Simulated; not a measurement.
# MoClH, PBE: a self-consistent calculation at fixed positions

Program: an electronic-structure code (development build), plane waves with its own PAW datasets. The system is an isolated atom, molecule or cluster in a periodic box.

## Input

Lengths are in Å, energies in eV and positions fractional. Keys for the starting density, mixing and convergence are left out.

```yaml
crystal:
  lattice:
    - [15.049973, 0.0, 0.0]
    - [0.0, 15.049973, 0.0]
    - [0.0, 0.0, 15.049973]
  atoms:
    - { symbol: Mo, position: [0.5, 0.5, 0.5], spin: 2 }
    - { symbol: Cl, position: [0.634185285, 0.5, 0.593088428] }
    - { symbol: H, position: [0.404736594, 0.5, 0.566087132] }
kpoints:
  mp_grid: { grid: [1, 1, 1], shift: [0.0, 0.0, 0.0] }
magnetization:
  spin_polarized: true
scf:
  occupations: { method: fermi_dirac }
hamiltonian:
  pseudopotentials: { kind: paw }
  xc: pbe
basis:
  ecutwfc: 420
```

## Result

- Free energy: -6047.7099 eV per cell, -2015.9033 eV per atom (its zero depends on the PAW datasets)
- Energy extrapolated to zero smearing: -6047.7087 eV per cell
- Valence electrons: 22
- k-points at the start of the run: 1
- Spin: collinear
- Total spin moment of the cell: about 4.0 μB

Electrons near each atom are the smooth valence density's integral over a sphere (radii in Å: Mo 1.40, Cl 1.28, H 0.66). The spheres may overlap, only waves up to 11 Å⁻¹ are summed, and the values aren't ionic charges. The spin moments are the program's own, from other spheres that don't overlap.

| Atom | Electrons | Spin moment, μB |
|---|---|---|
| Mo 1 | 12.28 | 1.44 |
| Cl 2 | 6.14 | 0.00 |
| H 3 | 0.66 | -0.04 |

Long-wave Fourier components of the smooth valence density, as its integral over the cell times exp(-iG·r), in electrons:

| h k l | d, Å | Re | Im |
|---|---|---|---|
| 0 0 1 | 15.050 | -20.1 | 4.43 |
| 0 1 0 | 15.050 | -21.4 | 0.00 |
| 1 0 0 | 15.050 | -18.9 | 4.66 |
| 0 1 1 | 10.642 | 19.6 | -4.29 |
| 0 1 -1 | 10.642 | 19.6 | 4.29 |
| 1 0 1 | 10.642 | 15.0 | -6.68 |
| 1 0 -1 | 10.642 | 20.1 | -0.76 |
| 1 1 0 | 10.642 | 18.3 | -4.51 |
| 1 -1 0 | 10.642 | 18.3 | -4.51 |
| 1 1 1 | 8.689 | -14.6 | 6.47 |
| 1 1 -1 | 8.689 | -19.5 | 0.73 |
| 1 -1 1 | 8.689 | -14.6 | 6.47 |
| 1 -1 -1 | 8.689 | -19.5 | 0.73 |
| 0 0 2 | 7.525 | 15.5 | -6.85 |

This state isn't known to be the ground state.
